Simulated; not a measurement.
# CdN3O6Cs, LDA: a self-consistent calculation at fixed positions

Program: an electronic-structure code (development build), plane waves with its own PAW datasets. The cell is a known structure type with other elements put in, at an estimated volume. It was generated, and needn't be a real material.

## Input

Lengths are in Å, energies in eV and positions fractional. Keys for the starting density, mixing and convergence are left out.

```yaml
crystal:
  lattice:
    - [3.852847, 2.22444, 3.109448]
    - [-3.852847, 2.22444, 3.109448]
    - [0.0, -4.44889, 3.109448]
  atoms:
    - { symbol: Cd, position: [0.0123, 0.0122, 0.0123] }
    - { symbol: "N", position: [0.0294, 0.0757, 0.4633] }
    - { symbol: "N", position: [0.4633, 0.0294, 0.0757] }
    - { symbol: "N", position: [0.0757, 0.4633, 0.0294] }
    - { symbol: O, position: [0.8367, 0.0636, 0.5892] }
    - { symbol: O, position: [0.5892, 0.8367, 0.0636] }
    - { symbol: O, position: [0.0636, 0.5892, 0.8367] }
    - { symbol: O, position: [0.2325, 0.0682, 0.577] }
    - { symbol: O, position: [0.577, 0.2325, 0.0682] }
    - { symbol: O, position: [0.0682, 0.577, 0.2325] }
    - { symbol: Cs, position: [0.5476, 0.5475, 0.5476] }
kpoints:
  mp_grid: { grid: [4, 4, 4], shift: [0.5, 0.5, 0.5] }
magnetization:
  spin_polarized: false
scf:
  occupations: { method: fermi_dirac }
  lower_state_search: "off"
hamiltonian:
  pseudopotentials: { kind: paw }
  xc: lda
basis:
  ecutwfc: 420
```

## Result

- Free energy: -18068.0107 eV per cell, -1642.5464 eV per atom (its zero depends on the PAW datasets)
- Energy extrapolated to zero smearing: -18068.0107 eV per cell
- Valence electrons: 80
- k-points at the start of the run: 32
- Spin: not polarised

Electrons near each atom are the smooth valence density's integral over a sphere (radii in Å: Cd 1.40, N 1.02, O 0.95, Cs 1.40). The spheres may overlap, only waves up to 11 Å⁻¹ are summed, and the values aren't ionic charges.

| Atom | Electrons |
|---|---|
| Cd 1 | 18.55 |
| N 2 | 5.95 |
| N 3 | 5.95 |
| N 4 | 5.95 |
| O 5 | 5.91 |
| O 6 | 5.91 |
| O 7 | 5.91 |
| O 8 | 5.89 |
| O 9 | 5.89 |
| O 10 | 5.89 |
| Cs 11 | 6.68 |

Long-wave Fourier components of the smooth valence density, as its integral over the cell times exp(-iG·r), in electrons:

| h k l | d, Å | Re | Im |
|---|---|---|---|
| 0 0 1 | 5.428 | 19.2 | -2.99 |
| 1 0 0 | 5.428 | 19.2 | -2.99 |
| 0 1 0 | 5.428 | 19.2 | -2.99 |
| 0 1 -1 | 3.853 | 8.10 | 2.40 |
| 1 0 -1 | 3.853 | 8.10 | -2.39 |
| 1 -1 0 | 3.853 | 8.10 | 2.38 |
| 1 0 1 | 3.823 | 8.53 | 2.01 |
| 0 1 1 | 3.823 | 8.53 | 2.02 |
| 1 1 0 | 3.823 | 8.53 | 2.02 |
| 1 -1 1 | 3.142 | -4.58 | 3.93 |
| 1 -1 -1 | 3.142 | -4.58 | -3.94 |
| 1 1 -1 | 3.142 | -4.58 | 3.94 |
| 1 1 1 | 3.109 | -0.95 | 11.4 |
| 0 0 2 | 2.714 | 24.6 | -15.5 |

This state isn't known to be the ground state.
